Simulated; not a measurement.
# CuF3Rb, r2SCAN: a self-consistent calculation at fixed positions

Program: an electronic-structure code (development build), plane waves with its own PAW datasets. The cell is a known structure type with other elements put in, at an estimated volume. It was generated, and needn't be a real material.

## Input

Lengths are in Å, energies in eV and positions fractional. Keys for the starting density, mixing and convergence are left out.

```yaml
crystal:
  lattice:
    - [4.0579466, 0.0, 0.0]
    - [0.0, 4.0579466, 0.0]
    - [0.0, 0.0, 4.0579466]
  atoms:
    - { symbol: Cu, position: [0.0, 0.0, 0.0], spin: 1.0 }
    - { symbol: F, position: [0.5, 0.0, 0.0] }
    - { symbol: F, position: [0.0, 0.5, 0.0] }
    - { symbol: F, position: [0.0, 0.0, 0.5] }
    - { symbol: Rb, position: [0.5, 0.5, 0.5] }
kpoints:
  mp_grid: { grid: [5, 5, 5], shift: [0.0, 0.0, 0.0] }
magnetization:
  spin_polarized: true
scf:
  occupations: { method: gaussian, width: 0.0182 }
hamiltonian:
  pseudopotentials: { kind: paw }
  xc: r2scan
basis:
  ecutwfc: 500
```

## Result

- Free energy: -12341.5089 eV per cell, -2468.3018 eV per atom (its zero depends on the PAW datasets)
- Energy extrapolated to zero smearing: -12341.5089 eV per cell
- Valence electrons: 49
- k-points at the start of the run: 10
- Spin: collinear
- Total spin moment of the cell: about 1.0 μB

Electrons near each atom are the smooth valence density's integral over a sphere (radii in Å: Cu 1.40, F 0.96, Rb 1.40). The spheres may overlap, only waves up to 11 Å⁻¹ are summed, and the values aren't ionic charges. The spin moments are the program's own, from other spheres that don't overlap.

| Atom | Electrons | Spin moment, μB |
|---|---|---|
| Cu 1 | 18.62 | 0.77 |
| F 2 | 6.75 | 0.08 |
| F 3 | 6.75 | 0.08 |
| F 4 | 6.75 | 0.08 |
| Rb 5 | 7.53 | 0.00 |

Long-wave Fourier components of the smooth valence density, as its integral over the cell times exp(-iG·r), in electrons:

| h k l | d, Å | Re | Im |
|---|---|---|---|
| 0 0 1 | 4.058 | 16.5 | 0.00 |
| 0 1 0 | 4.058 | 16.5 | 0.00 |
| 1 0 0 | 4.058 | 16.5 | 0.00 |
| 0 1 1 | 2.869 | 12.7 | 0.00 |
| 0 1 -1 | 2.869 | 12.7 | 0.00 |
| 1 0 1 | 2.869 | 12.7 | 0.00 |
| 1 0 -1 | 2.869 | 12.7 | 0.00 |
| 1 1 0 | 2.869 | 12.7 | 0.00 |
| 1 -1 0 | 2.869 | 12.7 | 0.00 |
| 1 1 1 | 2.343 | -4.06 | 0.00 |
| 1 1 -1 | 2.343 | -4.06 | 0.00 |
| 1 -1 1 | 2.343 | -4.06 | 0.00 |
| 1 -1 -1 | 2.343 | -4.06 | 0.00 |
| 0 0 2 | 2.029 | 25.7 | 0.00 |

This state isn't known to be the ground state.
